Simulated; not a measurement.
# K3HgP2Cs, PBE: a self-consistent calculation at fixed positions

Program: an electronic-structure code (development build), plane waves with its own PAW datasets. The cell is a crystal's, with a point defect. It was generated, and needn't be a real material.

## Input

Lengths are in Å, energies in eV and positions fractional. Keys for the starting density, mixing and convergence are left out.

```yaml
crystal:
  lattice:
    - [3.005853, 5.18458, 0.034975]
    - [-2.980701, 5.170058, 0.003878]
    - [0.040927, -3.415973, 9.331148]
  atoms:
    - { symbol: K, position: [0.389633, 0.39561, 0.176752] }
    - { symbol: K, position: [0.610945, 0.61443, 0.828517] }
    - { symbol: Hg, position: [0.008353, 0.994868, 0.00728] }
    - { symbol: P, position: [0.09222, 0.079555, 0.253813] }
    - { symbol: P, position: [0.897746, 0.923832, 0.73726] }
    - { symbol: K, position: [0.213767, 0.201782, 0.629823] }
    - { symbol: Cs, position: [0.808154, 0.793357, 0.375851] }
kpoints:
  mp_grid: { grid: [4, 4, 2], shift: [0.0, 0.5, 0.0] }
magnetization:
  spin_polarized: false
scf:
  occupations: { method: fermi_dirac }
  lower_state_search: "off"
hamiltonian:
  pseudopotentials: { kind: paw }
  xc: pbe
total_charge: -2
basis:
  ecutwfc: 420
```

## Result

- Free energy: -25600.8184 eV per cell, -3657.2598 eV per atom (its zero depends on the PAW datasets)
- Energy extrapolated to zero smearing: -25600.7361 eV per cell
- Valence electrons: 68
- k-points at the start of the run: 16
- Spin: not polarised

Electrons near each atom are the smooth valence density's integral over a sphere (radii in Å: K 1.40, Hg 1.40, P 1.39, Cs 1.40). The spheres may overlap, only waves up to 11 Å⁻¹ are summed, and the values aren't ionic charges.

| Atom | Electrons |
|---|---|
| K 1 | 7.86 |
| K 2 | 7.86 |
| Hg 3 | 18.77 |
| P 4 | 4.53 |
| P 5 | 4.34 |
| K 6 | 7.85 |
| Cs 7 | 6.75 |

Long-wave Fourier components of the smooth valence density, as its integral over the cell times exp(-iG·r), in electrons:

| h k l | d, Å | Re | Im |
|---|---|---|---|
| 0 0 1 | 9.344 | 14.8 | -0.49 |
| 1 0 0 | 5.118 | 15.8 | -1.95 |
| 1 1 -1 | 5.084 | 14.6 | 1.55 |
| 0 1 0 | 5.081 | 16.2 | -0.18 |
| 1 1 0 | 4.868 | 11.9 | -0.45 |
| 0 1 -1 | 4.860 | 11.3 | 1.33 |
| 1 0 -1 | 4.849 | 12.3 | 1.06 |
| 0 0 2 | 4.672 | 1.09 | -2.87 |
| 1 0 1 | 4.198 | 5.31 | -0.77 |
| 0 1 1 | 4.151 | 6.05 | 1.54 |
| 1 1 -2 | 4.149 | 6.83 | -0.08 |
| 1 1 1 | 3.818 | 31.1 | -2.86 |
| 0 1 -2 | 3.811 | 30.7 | 3.19 |
| 1 0 -2 | 3.786 | 31.1 | 1.25 |

This state isn't known to be the ground state.
